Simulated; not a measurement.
# Ni2O2, PBE +U: a self-consistent calculation at fixed positions

Program: an electronic-structure code (development build), plane waves with its own PAW datasets. The cell is strained, with displaced atoms. It was generated, and needn't be a real material.

## Input

Lengths are in Å, energies in eV and positions fractional. Keys for the starting density, mixing and convergence are left out.

```yaml
crystal:
  lattice:
    - [-2.069628, 0.001039, 2.07002]
    - [2.071613, 0.002202, 2.072005]
    - [0.001164, 4.148244, 0.003241]
  atoms:
    - { symbol: Ni, position: [0.040797, 0.949528, 0.514914], spin: 2, spin_axis: [0.16336, 0.61267, -0.77327] }
    - { symbol: Ni, position: [0.518309, 0.476222, 0.000627], spin: 2, spin_axis: [0.53197, 0.47475, 0.70116] }
    - { symbol: O, position: [0.999162, 0.988029, 0.063851] }
    - { symbol: O, position: [0.550961, 0.470022, 0.468526] }
kpoints:
  mp_grid: { grid: [6, 6, 4], shift: [0.0, 0.5, 0.5] }
magnetization:
  noncollinear: true
  spin_orbit: false
scf:
  occupations: { method: gaussian, width: 0.0296 }
hamiltonian:
  pseudopotentials: { kind: paw }
  xc: pbe
  hubbard:
    projectors: all-electron-ortho-atomic
    sites: [{ species: Ni, l: d, u_eff: 2.14 }]
basis:
  ecutwfc: 420
```

## Result

- Free energy: -12809.9728 eV per cell, -3202.4932 eV per atom (its zero depends on the PAW datasets)
- Energy extrapolated to zero smearing: -12809.9728 eV per cell
- Valence electrons: 48
- k-points at the start of the run: 144
- Spin: spinor wavefunctions
- Total spin moment of the cell: about (2.1, 3.4, -0.2) μB

Electrons near each atom are the smooth valence density's integral over a sphere (radii in Å: Ni 1.38, O 0.95). The spheres may overlap, only waves up to 11 Å⁻¹ are summed, and the values aren't ionic charges. The spin moments are the program's own, under a smooth weight round each atom that overlaps its neighbours', so an atom can show some of a neighbour's spin and they needn't add up to the total.

| Atom | Electrons | Spin moment (x, y, z), μB |
|---|---|---|
| Ni 1 | 17.91 | 0.89, 1.39, -0.10 |
| Ni 2 | 17.80 | 0.89, 1.39, -0.09 |
| O 3 | 5.74 | 0.31, 0.48, -0.03 |
| O 4 | 5.73 | 0.30, 0.47, -0.03 |

Eigenvalues of the Hubbard occupation matrices (spin and orbital together):

- Ni 1 3d: 0.20 0.21 0.99 0.99 0.99 0.99 1.00 1.00 1.00 1.00
- Ni 2 3d: 0.20 0.21 0.99 0.99 0.99 0.99 1.00 1.00 1.00 1.00

Long-wave Fourier components of the smooth valence density, as its integral over the cell times exp(-iG·r), in electrons:

| h k l | d, Å | Re | Im |
|---|---|---|---|
| 0 0 1 | 4.148 | -0.24 | -1.68 |
| 0 1 0 | 2.930 | -0.45 | 1.68 |
| 1 0 0 | 2.927 | -0.12 | -0.44 |
| 0 1 1 | 2.395 | -16.5 | -4.18 |
| 1 0 1 | 2.393 | -15.9 | 3.61 |
| 0 1 -1 | 2.392 | -15.7 | -4.92 |
| 1 0 -1 | 2.391 | -16.9 | 2.89 |
| 0 0 2 | 2.074 | 26.5 | -3.15 |
| 1 1 0 | 2.071 | 27.8 | 0.87 |
| 1 -1 0 | 2.071 | 25.3 | -10.4 |
| 1 1 1 | 1.854 | -0.13 | -0.44 |
| 1 -1 -1 | 1.853 | 1.29 | 4.66 |
| 1 -1 1 | 1.852 | 1.58 | 3.05 |
| 1 1 -1 | 1.852 | -0.06 | 1.01 |

This state isn't known to be the ground state.
